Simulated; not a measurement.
# Ce2Cl2O4H4, r2SCAN: a self-consistent calculation at fixed positions

Program: an electronic-structure code (development build), plane waves with its own PAW datasets. The cell is a known structure type with other elements put in, at an estimated volume. It was generated, and needn't be a real material.

## Input

Lengths are in Å, energies in eV and positions fractional. Keys for the starting density, mixing and convergence are left out.

```yaml
crystal:
  lattice:
    - [6.455533, 0.0, 0.0]
    - [0.0, 3.719611, 0.0]
    - [-1.859463, 0.0, 6.569454]
  atoms:
    - { symbol: Ce, position: [0.28161, 0.25, 0.10881] }
    - { symbol: Ce, position: [0.71839, 0.75, 0.89119] }
    - { symbol: Cl, position: [0.2296, 0.75, 0.4254] }
    - { symbol: Cl, position: [0.7704, 0.25, 0.5746] }
    - { symbol: O, position: [0.1051, 0.75, 0.9081] }
    - { symbol: O, position: [0.8949, 0.25, 0.0919] }
    - { symbol: H, position: [0.1292, 0.75, 0.7668] }
    - { symbol: H, position: [0.8708, 0.25, 0.2332] }
    - { symbol: O, position: [0.5447, 0.75, 0.1597] }
    - { symbol: O, position: [0.4553, 0.25, 0.8403] }
    - { symbol: H, position: [0.6506, 0.75, 0.3008] }
    - { symbol: H, position: [0.3494, 0.25, 0.6992] }
kpoints:
  mp_grid: { grid: [3, 5, 3], shift: [0.5, 0.0, 0.5] }
magnetization:
  spin_polarized: false
scf:
  occupations: { method: fermi_dirac, width: 0.073 }
  lower_state_search: standard
hamiltonian:
  pseudopotentials: { kind: paw }
  xc: r2scan
basis:
  ecutwfc: 500
```

## Result

- Free energy: -17699.7507 eV per cell, -1474.9792 eV per atom (its zero depends on the PAW datasets)
- Energy extrapolated to zero smearing: -17699.5780 eV per cell
- Valence electrons: 66
- k-points at the start of the run: 15
- Spin: not polarised

Electrons near each atom are the smooth valence density's integral over a sphere (radii in Å: Ce 1.40, Cl 1.28, O 0.95, H 0.66). The spheres may overlap, only waves up to 11 Å⁻¹ are summed, and the values aren't ionic charges.

| Atom | Electrons |
|---|---|
| Ce 1 | 9.30 |
| Ce 2 | 9.30 |
| Cl 3 | 6.26 |
| Cl 4 | 6.26 |
| O 5 | 5.88 |
| O 6 | 5.88 |
| H 7 | 0.92 |
| H 8 | 0.92 |
| O 9 | 5.87 |
| O 10 | 5.87 |
| H 11 | 0.92 |
| H 12 | 0.92 |

Long-wave Fourier components of the smooth valence density, as its integral over the cell times exp(-iG·r), in electrons:

| h k l | d, Å | Re | Im |
|---|---|---|---|
| 0 0 1 | 6.569 | 19.1 | 0.00 |
| 1 0 0 | 6.212 | -3.86 | 0.00 |
| 1 0 -1 | 5.290 | 5.09 | 0.00 |
| 1 0 1 | 4.002 | -6.24 | 0.00 |
| 1 0 -2 | 3.299 | 3.19 | 0.00 |
| 0 0 2 | 3.285 | 4.82 | 0.00 |
| 0 1 1 | 3.237 | -0.14 | 0.00 |
| 0 1 -1 | 3.237 | 0.14 | 0.00 |
| 1 1 0 | 3.191 | 0.80 | 0.00 |
| 1 -1 0 | 3.191 | -0.80 | 0.00 |
| 2 0 -1 | 3.160 | 3.27 | 0.00 |
| 2 0 0 | 3.106 | -6.35 | 0.00 |
| 1 1 -1 | 3.043 | 1.23 | 0.00 |
| 1 -1 -1 | 3.043 | -1.23 | 0.00 |

This state isn't known to be the ground state.
